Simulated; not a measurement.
# Au2Mg2, a composed functional: a self-consistent calculation at fixed positions

Program: an electronic-structure code (development build), plane waves with its own PAW datasets. The cell is strained, with displaced atoms. It was generated, and needn't be a real material.

## Input

Lengths are in Å, energies in eV and positions fractional. Keys for the starting density, mixing and convergence are left out.

```yaml
crystal:
  lattice:
    - [3.332832, 0.095977, -3.37401]
    - [0.130988, 3.232224, 0.035011]
    - [3.155883, 0.165999, 3.19706]
  atoms:
    - { symbol: Au, position: [0.97642, 0.980957, 0.99076] }
    - { symbol: Au, position: [0.488558, 0.970278, 0.519308] }
    - { symbol: Mg, position: [0.01326, 0.512812, 0.492815] }
    - { symbol: Mg, position: [0.480787, 0.484416, 0.001521] }
kpoints:
  mp_grid: { grid: [4, 6, 4], shift: [0.0, 0.5, 0.5] }
magnetization:
  spin_polarized: false
scf:
  occupations: { method: fermi_dirac }
  lower_state_search: "off"
hamiltonian:
  pseudopotentials: { kind: paw }
  xc: { exchange: r2scan, correlation: pbesol }
basis:
  ecutwfc: 500
```

## Result

- Free energy: -30213.5524 eV per cell, -7553.3881 eV per atom (its zero depends on the PAW datasets)
- Energy extrapolated to zero smearing: -30213.5365 eV per cell
- Valence electrons: 58
- k-points at the start of the run: 48
- Spin: not polarised

Electrons near each atom are the smooth valence density's integral over a sphere (radii in Å: Au 1.40, Mg 1.40). The spheres may overlap, only waves up to 11 Å⁻¹ are summed, and the values aren't ionic charges.

| Atom | Electrons |
|---|---|
| Au 1 | 17.96 |
| Au 2 | 17.97 |
| Mg 3 | 9.12 |
| Mg 4 | 9.11 |

Long-wave Fourier components of the smooth valence density, as its integral over the cell times exp(-iG·r), in electrons:

| h k l | d, Å | Re | Im |
|---|---|---|---|
| 1 0 0 | 4.739 | -0.10 | -0.55 |
| 0 0 1 | 4.483 | 0.09 | 2.27 |
| 1 0 -1 | 3.281 | 10.4 | 3.60 |
| 1 0 1 | 3.233 | 10.2 | 1.41 |
| 0 1 0 | 3.224 | 10.1 | 3.72 |
| 1 1 0 | 2.719 | -0.09 | 2.66 |
| 0 1 1 | 2.713 | -0.12 | 0.33 |
| 1 -1 0 | 2.615 | 0.06 | 1.62 |
| 0 1 -1 | 2.530 | 0.43 | -3.90 |
| 1 1 1 | 2.382 | 30.2 | 4.74 |
| 2 0 0 | 2.369 | 30.0 | 4.41 |
| 1 -1 -1 | 2.329 | 30.2 | -0.30 |
| 1 1 -1 | 2.272 | 28.3 | 5.07 |
| 0 0 2 | 2.241 | 28.7 | -0.61 |

This state isn't known to be the ground state.
